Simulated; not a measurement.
# Pd2Tl4, HSE06: a self-consistent calculation at fixed positions

Program: an electronic-structure code (development build), plane waves with its own PAW datasets. The cell matches entry 1524515 of the Crystallography Open Database, at 1.028 times its volume per atom.

## Input

Lengths are in Å, energies in eV and positions fractional. Keys for the starting density, mixing and convergence are left out.

```yaml
crystal:
  lattice:
    - [-3.386439, 3.386439, 2.900068]
    - [3.386439, -3.386439, 2.900068]
    - [3.386439, 3.386439, -2.900068]
  atoms:
    - { symbol: Pd, position: [0.25, 0.25, 0.0] }
    - { symbol: Pd, position: [0.75, 0.75, 0.0] }
    - { symbol: Tl, position: [0.6656, 0.1656, 0.8312] }
    - { symbol: Tl, position: [0.1656, 0.3344, 0.5] }
    - { symbol: Tl, position: [0.3344, 0.8344, 0.1688] }
    - { symbol: Tl, position: [0.8344, 0.6656, 0.5] }
kpoints:
  mp_grid: { grid: [3, 3, 2], shift: [0, 0, 0] }
magnetization:
  spin_polarized: false
scf:
  occupations: { method: fermi_dirac, width: 0.0447 }
hamiltonian:
  pseudopotentials: { kind: paw }
  xc: hse06
basis:
  ecutwfc: 420
```

## Result

The hybrid ran on the mesh above. Its free energy and density were then corrected to a 4×4×4 mesh, by adding the change that a PBE run showed between the two meshes.

- Free energy: -59742.4181 eV per cell, -9957.0697 eV per atom (its zero depends on the PAW datasets)
- Valence electrons: 88
- k-points at the start of the run: 8
- Spin: not polarised

Electrons near each atom are the smooth valence density's integral over a sphere (radii in Å: Pd 1.40, Tl 1.40). The spheres may overlap, only waves up to 11 Å⁻¹ are summed, and the values aren't ionic charges.

| Atom | Electrons |
|---|---|
| Pd 1 | 17.32 |
| Pd 2 | 17.32 |
| Tl 3 | 11.29 |
| Tl 4 | 11.29 |
| Tl 5 | 11.29 |
| Tl 6 | 11.29 |

Long-wave Fourier components of the smooth valence density, as its integral over the cell times exp(-iG·r), in electrons:

| h k l | d, Å | Re | Im |
|---|---|---|---|
| 0 0 1 | 4.789 | 20.1 | 0.00 |
| 1 -1 0 | 4.789 | 20.1 | 0.00 |
| 1 -1 1 | 3.386 | 10.4 | 0.00 |
| 1 -1 -1 | 3.386 | 10.4 | 0.00 |
| 1 1 -1 | 2.900 | 3.82 | 0.00 |
| 0 1 1 | 2.685 | 18.3 | 0.00 |
| 0 1 -2 | 2.685 | -18.3 | 0.00 |
| 1 0 1 | 2.685 | -18.3 | 0.00 |
| 1 0 -2 | 2.685 | 18.3 | 0.00 |
| 1 -2 0 | 2.685 | -18.3 | 0.00 |
| 1 -2 1 | 2.685 | 18.3 | 0.00 |
| 2 -1 0 | 2.685 | 18.3 | 0.00 |
| 2 -1 -1 | 2.685 | -18.3 | 0.00 |
| 0 2 -1 | 2.481 | -25.2 | 0.00 |

This state isn't known to be the ground state.
